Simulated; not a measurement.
# K2F6RhNa, r2SCAN: a self-consistent calculation at fixed positions

Program: an electronic-structure code (development build), plane waves with its own PAW datasets. The cell matches entry 1539957 of the Crystallography Open Database, at 1.006 times its volume per atom.

## Input

Lengths are in Å, energies in eV and positions fractional. Keys for the starting density, mixing and convergence are left out.

```yaml
crystal:
  lattice:
    - [0.0, 4.189186, 4.189186]
    - [4.189186, 0.0, 4.189186]
    - [4.189186, 4.189186, 0.0]
  atoms:
    - { symbol: K, position: [0.25, 0.25, 0.25] }
    - { symbol: K, position: [0.75, 0.75, 0.75] }
    - { symbol: F, position: [0.762, 0.238, 0.238] }
    - { symbol: F, position: [0.238, 0.762, 0.238] }
    - { symbol: F, position: [0.238, 0.762, 0.762] }
    - { symbol: F, position: [0.762, 0.238, 0.762] }
    - { symbol: F, position: [0.238, 0.238, 0.762] }
    - { symbol: F, position: [0.762, 0.762, 0.238] }
    - { symbol: Rh, position: [0.0, 0.0, 0.0] }
    - { symbol: Na, position: [0.5, 0.5, 0.5] }
kpoints:
  mp_grid: { grid: [4, 4, 4], shift: [0.0, 0.0, 0.0] }
magnetization:
  spin_polarized: false
scf:
  occupations: { method: fermi_dirac }
  lower_state_search: "off"
hamiltonian:
  pseudopotentials: { kind: paw }
  xc: r2scan
basis:
  ecutwfc: 500
```

## Result

- Free energy: -15856.4453 eV per cell, -1585.6445 eV per atom (its zero depends on the PAW datasets)
- Energy extrapolated to zero smearing: -15856.4453 eV per cell
- Valence electrons: 86
- k-points at the start of the run: 8
- Spin: not polarised

Electrons near each atom are the smooth valence density's integral over a sphere (radii in Å: K 1.40, F 0.96, Rh 1.40, Na 1.40). The spheres may overlap, only waves up to 11 Å⁻¹ are summed, and the values aren't ionic charges.

| Atom | Electrons |
|---|---|
| K 1 | 7.81 |
| K 2 | 7.81 |
| F 3 | 6.73 |
| F 4 | 6.73 |
| F 5 | 6.73 |
| F 6 | 6.73 |
| F 7 | 6.73 |
| F 8 | 6.73 |
| Rh 9 | 16.56 |
| Na 10 | 8.59 |

Long-wave Fourier components of the smooth valence density, as its integral over the cell times exp(-iG·r), in electrons:

| h k l | d, Å | Re | Im |
|---|---|---|---|
| 0 0 1 | 4.837 | 8.91 | 0.00 |
| 0 1 0 | 4.837 | 8.91 | 0.00 |
| 1 0 0 | 4.837 | 8.91 | 0.00 |
| 1 1 1 | 4.837 | 8.91 | 0.00 |
| 0 1 1 | 4.189 | 20.3 | 0.00 |
| 1 0 1 | 4.189 | 20.3 | 0.00 |
| 1 1 0 | 4.189 | 20.3 | 0.00 |
| 0 1 -1 | 2.962 | 16.3 | 0.00 |
| 1 0 -1 | 2.962 | 16.3 | 0.00 |
| 1 1 2 | 2.962 | 16.3 | 0.00 |
| 1 2 1 | 2.962 | 16.3 | 0.00 |
| 1 -1 0 | 2.962 | 16.3 | 0.00 |
| 2 1 1 | 2.962 | 16.3 | 0.00 |
| 0 1 2 | 2.526 | 2.10 | 0.00 |

This state isn't known to be the ground state.
